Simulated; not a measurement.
# Eu3GeI, a composed functional: a self-consistent calculation at fixed positions

Program: an electronic-structure code (development build), plane waves with its own PAW datasets. The cell is a known structure type with other elements put in, at an estimated volume. It was generated, and needn't be a real material.

## Input

Lengths are in Å, energies in eV and positions fractional. Keys for the starting density, mixing and convergence are left out.

```yaml
crystal:
  lattice:
    - [5.37982399, 0.0, 0.0]
    - [0.0, 5.37982399, 0.0]
    - [0.0, 0.0, 5.37982399]
  atoms:
    - { symbol: Eu, position: [0.5, 0.0, 0.0], spin: 7.0 }
    - { symbol: Eu, position: [0.0, 0.5, 0.0], spin: 7.0 }
    - { symbol: Eu, position: [0.0, 0.0, 0.5], spin: 7.0 }
    - { symbol: Ge, position: [0.5, 0.5, 0.5] }
    - { symbol: I, position: [0.0, 0.0, 0.0] }
kpoints:
  mp_grid: { grid: [2, 2, 2], shift: [0, 0, 0] }
magnetization:
  spin_polarized: true
scf:
  occupations: { method: fermi_dirac }
hamiltonian:
  pseudopotentials: { kind: paw }
  xc:
    exchange: pbe
    correlation: pbe
    exx: [{ coeff: 0.224, omega: 0.636 }, { coeff: 0.056 }]
basis:
  ecutwfc: 420
```

## Result

The hybrid ran on the mesh above. Its free energy and density were then corrected to a 4×4×4 mesh, by adding the change that a PBE run showed between the two meshes.

- Free energy: -38115.2029 eV per cell, -7623.0406 eV per atom (its zero depends on the PAW datasets)
- Valence electrons: 82
- k-points at the start of the run: 4
- Spin: collinear
- Total spin moment of the cell: about 21.6 μB

Electrons near each atom are the smooth valence density's integral over a sphere (radii in Å: Eu 1.40, Ge 1.40, I 1.40). The spheres may overlap, only waves up to 11 Å⁻¹ are summed, and the values aren't ionic charges. The spin moments are the program's own, from other spheres that don't overlap.

| Atom | Electrons | Spin moment, μB |
|---|---|---|
| Eu 1 | 15.09 | 6.79 |
| Eu 2 | 15.09 | 6.79 |
| Eu 3 | 15.09 | 6.79 |
| Ge 4 | 12.48 | -0.17 |
| I 5 | 15.78 | -0.04 |

Long-wave Fourier components of the smooth valence density, as its integral over the cell times exp(-iG·r), in electrons:

| h k l | d, Å | Re | Im |
|---|---|---|---|
| 0 0 1 | 5.380 | 15.6 | 0.00 |
| 0 1 0 | 5.380 | 15.6 | 0.00 |
| 1 0 0 | 5.380 | 15.6 | 0.00 |
| 0 1 1 | 3.804 | 11.3 | 0.00 |
| 0 1 -1 | 3.804 | 11.3 | 0.00 |
| 1 0 1 | 3.804 | 11.3 | 0.00 |
| 1 0 -1 | 3.804 | 11.3 | 0.00 |
| 1 1 0 | 3.804 | 11.3 | 0.00 |
| 1 -1 0 | 3.804 | 11.3 | 0.00 |
| 1 1 1 | 3.106 | -29.6 | 0.00 |
| 1 1 -1 | 3.106 | -29.6 | 0.00 |
| 1 -1 1 | 3.106 | -29.6 | 0.00 |
| 1 -1 -1 | 3.106 | -29.6 | 0.00 |
| 0 0 2 | 2.690 | 44.6 | 0.00 |

This state isn't known to be the ground state.
